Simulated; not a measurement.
# In10Ir2La2, a composed functional +U: a self-consistent calculation at fixed positions

Program: an electronic-structure code (development build), plane waves with its own PAW datasets. The cell is a slab in vacuum. It was generated, and needn't be a real material.

## Input

Lengths are in Å, energies in eV and positions fractional. Keys for the starting density, mixing and convergence are left out.

```yaml
crystal:
  lattice:
    - [4.778735, 0.0, 0.0]
    - [-0.066863, -4.892416, 0.0]
    - [0.0, 0.0, 30.19696576]
  atoms:
    - { symbol: In, position: [0.544084, 0.528133, 0.40506927] }
    - { symbol: In, position: [0.52824, 0.418433, 0.64023497] }
    - { symbol: Ir, position: [0.044473, 0.992611, 0.28148524], spin: 1.0 }
    - { symbol: Ir, position: [0.09706, 0.934317, 0.51923662], spin: 1.0 }
    - { symbol: In, position: [0.045155, 0.397546, 0.47405551] }
    - { symbol: In, position: [0.067946, 0.391899, 0.71851477] }
    - { symbol: In, position: [0.520358, 0.979305, 0.47293241] }
    - { symbol: In, position: [0.607848, 0.929886, 0.71813395] }
    - { symbol: In, position: [0.021412, 0.478705, 0.33249384] }
    - { symbol: In, position: [0.01714, 0.410319, 0.57734007] }
    - { symbol: In, position: [0.515104, 0.968638, 0.32237444] }
    - { symbol: In, position: [0.534486, 0.891701, 0.56265172] }
    - { symbol: La, position: [0.067046, 0.938947, 0.39817232] }
    - { symbol: La, position: [0.085321, 0.928169, 0.64025256] }
kpoints:
  mp_grid: { grid: [4, 4, 1], shift: [0.0, 0.0, 0.0] }
magnetization:
  spin_polarized: true
scf:
  occupations: { method: fermi_dirac }
hamiltonian:
  pseudopotentials: { kind: paw }
  xc: { exchange: rpw86, correlation: lyp }
  hubbard:
    projectors: atomic
    sites: [{ species: Ir, l: d, u: 3.22, j: 0.44 }]
efield:
  axis: 3
  dipole_correction: true
basis:
  ecutwfc: 420
```

## Result

- Free energy: -93021.9082 eV per cell, -6644.4220 eV per atom (its zero depends on the PAW datasets)
- Energy extrapolated to zero smearing: -93021.7834 eV per cell
- Valence electrons: 186
- k-points at the start of the run: 10
- Spin: collinear, with every site's spin moment under 0.01 μB

Electrons near each atom are the smooth valence density's integral over a sphere (radii in Å: In 1.40, Ir 1.40, La 1.40). The spheres may overlap, only waves up to 11 Å⁻¹ are summed, and the values aren't ionic charges.

| Atom | Electrons |
|---|---|
| In 1 | 11.59 |
| In 2 | 11.57 |
| Ir 3 | 15.82 |
| Ir 4 | 16.15 |
| In 5 | 11.57 |
| In 6 | 11.40 |
| In 7 | 11.73 |
| In 8 | 11.40 |
| In 9 | 11.50 |
| In 10 | 11.56 |
| In 11 | 11.55 |
| In 12 | 11.67 |
| La 13 | 8.34 |
| La 14 | 8.32 |

Long-wave Fourier components of the smooth valence density, as its integral over the cell times exp(-iG·r), in electrons:

| h k l | d, Å | Re | Im |
|---|---|---|---|
| 0 0 1 | 30.197 | -121 | -0.74 |
| 0 0 2 | 15.098 | 6.52 | 1.40 |
| 0 0 3 | 10.066 | 29.8 | 2.73 |
| 0 0 4 | 7.549 | 11.2 | -10.5 |
| 0 0 5 | 6.039 | -34.6 | 10.3 |
| 0 0 6 | 5.033 | 5.79 | 2.50 |
| 0 1 0 | 4.892 | 23.0 | 3.56 |
| 0 1 1 | 4.829 | -5.91 | -16.7 |
| 0 1 -1 | 4.829 | -17.9 | 8.23 |
| 1 0 0 | 4.778 | 18.2 | -12.3 |
| 1 0 1 | 4.720 | -13.0 | -0.26 |
| 1 0 -1 | 4.720 | -3.98 | 20.2 |
| 0 1 2 | 4.654 | -5.94 | 7.43 |
| 0 1 -2 | 4.654 | 3.33 | 2.19 |

This state isn't known to be the ground state.
